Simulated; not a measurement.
# Ge4Pd4Se4, a composed functional: a self-consistent calculation at fixed positions

Program: an electronic-structure code (development build), plane waves with its own PAW datasets. The cell is a known structure type with other elements put in, then strained and with its atoms displaced. It was generated, and needn't be a real material.

## Input

Lengths are in Å, energies in eV and positions fractional. Keys for the starting density, mixing and convergence are left out.

```yaml
crystal:
  lattice:
    - [6.081391, 0.051198, 0.113929]
    - [0.051684, 6.137296, -0.068597]
    - [0.113493, -0.067694, 5.833083]
  atoms:
    - { symbol: Ge, position: [0.370446, 0.174929, 0.613331] }
    - { symbol: Ge, position: [0.589059, 0.85413, 0.124326] }
    - { symbol: Ge, position: [0.12498, 0.156214, 0.097664] }
    - { symbol: Ge, position: [0.851962, 0.837442, 0.607524] }
    - { symbol: Pd, position: [0.031942, 0.725008, 0.004788] }
    - { symbol: Pd, position: [0.995736, 0.28378, 0.461426] }
    - { symbol: Pd, position: [0.481881, 0.763268, 0.520983] }
    - { symbol: Pd, position: [0.496603, 0.233355, 0.009216] }
    - { symbol: Se, position: [0.649728, 0.352043, 0.366481] }
    - { symbol: Se, position: [0.364207, 0.587656, 0.878625] }
    - { symbol: Se, position: [0.890595, 0.37267, 0.854067] }
    - { symbol: Se, position: [0.159211, 0.596393, 0.383778] }
kpoints:
  mp_grid: { grid: [3, 3, 3], shift: [0.5, 0.5, 0.5] }
magnetization:
  spin_polarized: false
scf:
  occupations: { method: cold, width: 0.0188 }
  lower_state_search: "off"
hamiltonian:
  pseudopotentials: { kind: paw }
  xc: { exchange: r2scan, correlation: pbe }
basis:
  ecutwfc: 500
```

## Result

- Free energy: -67061.9675 eV per cell, -5588.4973 eV per atom (its zero depends on the PAW datasets)
- Energy extrapolated to zero smearing: -67061.9675 eV per cell
- Valence electrons: 192
- k-points at the start of the run: 14
- Spin: not polarised

Electrons near each atom are the smooth valence density's integral over a sphere (radii in Å: Ge 1.40, Pd 1.40, Se 1.40). The spheres may overlap, only waves up to 11 Å⁻¹ are summed, and the values aren't ionic charges.

| Atom | Electrons |
|---|---|
| Ge 1 | 12.91 |
| Ge 2 | 12.82 |
| Ge 3 | 13.09 |
| Ge 4 | 12.74 |
| Pd 5 | 17.51 |
| Pd 6 | 17.94 |
| Pd 7 | 17.60 |
| Pd 8 | 17.66 |
| Se 9 | 15.42 |
| Se 10 | 15.44 |
| Se 11 | 15.27 |
| Se 12 | 15.47 |

Long-wave Fourier components of the smooth valence density, as its integral over the cell times exp(-iG·r), in electrons:

| h k l | d, Å | Re | Im |
|---|---|---|---|
| 0 1 0 | 6.135 | -18.6 | -6.82 |
| 1 0 0 | 6.077 | -2.13 | -8.38 |
| 0 0 1 | 5.829 | -0.68 | -2.12 |
| 1 1 0 | 4.356 | -6.59 | 2.49 |
| 1 0 1 | 4.290 | 0.42 | -6.51 |
| 1 -1 0 | 4.280 | -13.9 | 8.83 |
| 0 1 -1 | 4.276 | 6.47 | 1.30 |
| 0 1 1 | 4.178 | -2.11 | -3.57 |
| 1 0 -1 | 4.128 | -0.11 | -5.37 |
| 1 -1 1 | 3.524 | 2.77 | -13.3 |
| 1 1 1 | 3.508 | 0.34 | 14.7 |
| 1 1 -1 | 3.471 | 4.07 | 19.0 |
| 1 -1 -1 | 3.381 | 0.35 | -24.6 |
| 0 2 0 | 3.068 | -56.3 | 3.30 |

This state isn't known to be the ground state.
